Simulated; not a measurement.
# TiO3Eu, B3LYP: a self-consistent calculation at fixed positions

Program: an electronic-structure code (development build), plane waves with its own PAW datasets. The cell is strained, with displaced atoms. It was generated, and needn't be a real material.

## Input

Lengths are in Å, energies in eV and positions fractional. Keys for the starting density, mixing and convergence are left out.

```yaml
crystal:
  lattice:
    - [3.99022, 0.011555, 0.016158]
    - [0.011555, 4.010036, 0.005219]
    - [0.016158, 0.005219, 3.964109]
  atoms:
    - { symbol: Ti, position: [0.510224, 0.515402, 0.514231], spin: 1.0 }
    - { symbol: O, position: [0.52576, 0.517656, 0.002012] }
    - { symbol: O, position: [0.986774, 0.503505, 0.513557] }
    - { symbol: O, position: [0.526071, 0.011464, 0.50595] }
    - { symbol: Eu, position: [0.994619, 0.006921, 0.011601], spin: 7.0 }
kpoints:
  mp_grid: { grid: [3, 3, 3], shift: [0, 0, 0] }
magnetization:
  spin_polarized: true
scf:
  occupations: { method: gaussian, width: 0.0164 }
hamiltonian:
  pseudopotentials: { kind: paw }
  xc: b3lyp
basis:
  ecutwfc: 420
```

## Result

The hybrid ran on the mesh above. Its free energy and density were then corrected to a 5×5×5 mesh, by adding the change that a BLYP run showed between the two meshes.

- Free energy: -13002.4918 eV per cell, -2600.4984 eV per atom (its zero depends on the PAW datasets)
- Valence electrons: 47
- k-points at the start of the run: 14
- Spin: collinear
- Total spin moment of the cell: about 7.0 μB

Electrons near each atom are the smooth valence density's integral over a sphere (radii in Å: Ti 1.40, O 0.95, Eu 1.40). The spheres may overlap, only waves up to 11 Å⁻¹ are summed, and the values aren't ionic charges. The spin moments are the program's own, from other spheres that don't overlap.

| Atom | Electrons | Spin moment, μB |
|---|---|---|
| Ti 1 | 11.70 | 0.07 |
| O 2 | 5.76 | -0.01 |
| O 3 | 5.76 | -0.01 |
| O 4 | 5.75 | -0.01 |
| Eu 5 | 14.78 | 6.78 |

Long-wave Fourier components of the smooth valence density, as the integral over the cell of the density times exp(-iG·r), in electrons:

| h k l | d, Å | Re | Im |
|---|---|---|---|
| 0 1 0 | 4.010 | -1.72 | 0.63 |
| 1 0 0 | 3.990 | -1.64 | 3.10 |
| 0 0 1 | 3.964 | -1.76 | 0.47 |
| 1 1 0 | 2.837 | 11.6 | -1.63 |
| 1 0 1 | 2.824 | 11.6 | -1.53 |
| 0 1 1 | 2.823 | 11.5 | -1.79 |
| 1 -1 0 | 2.820 | 11.7 | 0.64 |
| 0 1 -1 | 2.816 | 11.6 | 1.09 |
| 1 0 -1 | 2.801 | 11.6 | 0.51 |
| 1 1 1 | 2.315 | 12.8 | -1.32 |
| 1 -1 1 | 2.302 | 12.8 | -0.27 |
| 1 1 -1 | 2.299 | 12.6 | -0.26 |
| 1 -1 -1 | 2.294 | 12.6 | 0.78 |
| 0 2 0 | 2.005 | 19.9 | -2.69 |

This state isn't known to be the ground state. The atoms' spin moments are those before the correction to the finer mesh. A hybrid can settle in a wrong state on a partly filled d or f shell, so these values are doubtful.
